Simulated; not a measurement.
# B, a composed functional: a self-consistent calculation at fixed positions

Program: an electronic-structure code (development build), plane waves with its own PAW datasets. The system is an isolated atom, molecule or cluster in a periodic box.

## Input

Lengths are in Å, energies in eV and positions fractional. Keys for the starting density, mixing and convergence are left out.

```yaml
crystal:
  lattice:
    - [9.364131, 0.0, 0.0]
    - [0.0, 8.577627, 0.0]
    - [0.0, 0.0, 9.552074]
  atoms:
    - { symbol: B, position: [0.228981, 0.439982, 0.427117] }
kpoints:
  mp_grid: { grid: [1, 1, 1], shift: [0.0, 0.0, 0.0] }
magnetization:
  spin_polarized: false
scf:
  occupations: { method: fermi_dirac }
  lower_state_search: "off"
hamiltonian:
  pseudopotentials: { kind: paw }
  xc: { exchange: { slater: 0.8, pbe: 0.2 }, correlation: pbesol }
basis:
  ecutwfc: 420
```

## Result

- Free energy: -140.7902 eV per cell, -140.7902 eV per atom (its zero depends on the PAW datasets)
- Energy extrapolated to zero smearing: -140.6550 eV per cell
- Valence electrons: 3
- k-points at the start of the run: 1
- Spin: not polarised

Electrons near each atom are the smooth valence density's integral over a sphere (radii in Å: B 1.15). The spheres may overlap, only waves up to 11 Å⁻¹ are summed, and the values aren't ionic charges.

| Atom | Electrons |
|---|---|
| B 1 | 1.86 |

Long-wave Fourier components of the smooth valence density, as its integral over the cell times exp(-iG·r), in electrons:

| h k l | d, Å | Re | Im |
|---|---|---|---|
| 0 0 1 | 9.552 | -2.42 | -1.19 |
| 1 0 0 | 9.364 | 0.35 | -2.66 |
| 0 1 0 | 8.578 | -2.45 | -0.97 |
| 1 0 1 | 6.687 | -1.35 | 2.01 |
| 1 0 -1 | 6.687 | 0.78 | 2.29 |
| 0 1 1 | 6.382 | 1.59 | 1.76 |
| 0 1 -1 | 6.382 | 2.37 | -0.19 |
| 1 1 0 | 6.325 | -1.15 | 2.07 |
| 1 -1 0 | 6.325 | 0.57 | 2.29 |
| 1 1 1 | 5.274 | 1.76 | -1.22 |
| 1 1 -1 | 5.274 | 0.11 | -2.14 |
| 1 -1 1 | 5.274 | 0.45 | -2.09 |
| 1 -1 -1 | 5.274 | -1.38 | -1.63 |
| 0 0 2 | 4.776 | 1.21 | 1.58 |

This state isn't known to be the ground state.
